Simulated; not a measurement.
# In2ZnTe4, r2SCAN: a self-consistent calculation at fixed positions

Program: an electronic-structure code (development build), plane waves with its own PAW datasets. The cell is a slab in vacuum. It was generated, and needn't be a real material.

## Input

Lengths are in Å, energies in eV and positions fractional. Keys for the starting density, mixing and convergence are left out.

```yaml
crystal:
  lattice:
    - [11.249289, 0.0, 0.0]
    - [3.449857, -8.105661, 0.0]
    - [0.0, 0.0, 18.30559592]
  atoms:
    - { symbol: In, position: [0.082038, 0.582067, 0.47319412] }
    - { symbol: In, position: [0.750426, 0.511981, 0.53362729] }
    - { symbol: Zn, position: [0.076355, 0.078551, 0.46454801] }
    - { symbol: Te, position: [0.832154, 0.711792, 0.46890797] }
    - { symbol: Te, position: [0.505651, 0.624514, 0.53566112] }
    - { symbol: Te, position: [0.8273, 0.209371, 0.46433889] }
    - { symbol: Te, position: [0.509442, 0.142833, 0.53545434] }
kpoints:
  mp_grid: { grid: [2, 3, 1], shift: [0.0, 0.0, 0.0] }
magnetization:
  spin_polarized: false
scf:
  occupations: { method: fermi_dirac }
  lower_state_search: "off"
hamiltonian:
  pseudopotentials: { kind: paw }
  xc: r2scan
efield:
  axis: 3
  dipole_correction: true
basis:
  ecutwfc: 500
```

## Result

- Free energy: -42522.6535 eV per cell, -6074.6648 eV per atom (its zero depends on the PAW datasets)
- Energy extrapolated to zero smearing: -42522.4912 eV per cell
- Valence electrons: 102
- k-points at the start of the run: 4
- Spin: not polarised

Electrons near each atom are the smooth valence density's integral over a sphere (radii in Å: In 1.40, Zn 1.40, Te 1.40). The spheres may overlap, only waves up to 11 Å⁻¹ are summed, and the values aren't ionic charges.

| Atom | Electrons |
|---|---|
| In 1 | 11.35 |
| In 2 | 11.56 |
| Zn 3 | 10.86 |
| Te 4 | 14.22 |
| Te 5 | 14.04 |
| Te 6 | 14.04 |
| Te 7 | 13.81 |

Long-wave Fourier components of the smooth valence density, as its integral over the cell times exp(-iG·r), in electrons:

| h k l | d, Å | Re | Im |
|---|---|---|---|
| 0 0 1 | 18.306 | -98.0 | -1.64 |
| 1 0 0 | 10.351 | 4.74 | 29.1 |
| 0 0 2 | 9.153 | 86.8 | 3.21 |
| 1 0 1 | 9.010 | -4.24 | -41.5 |
| 1 0 -1 | 9.010 | -5.38 | -14.3 |
| 1 1 0 | 8.106 | 1.10 | -8.86 |
| 0 1 0 | 8.106 | -13.1 | 0.28 |
| 1 1 1 | 7.412 | 0.79 | 7.87 |
| 1 1 -1 | 7.412 | -2.64 | 9.01 |
| 0 1 1 | 7.412 | 12.1 | -3.59 |
| 0 1 -1 | 7.412 | 13.3 | 2.80 |
| 1 0 2 | 6.857 | 4.00 | 49.8 |
| 1 0 -2 | 6.857 | 5.93 | -0.71 |
| 0 0 3 | 6.102 | -70.8 | -4.63 |

This state isn't known to be the ground state.
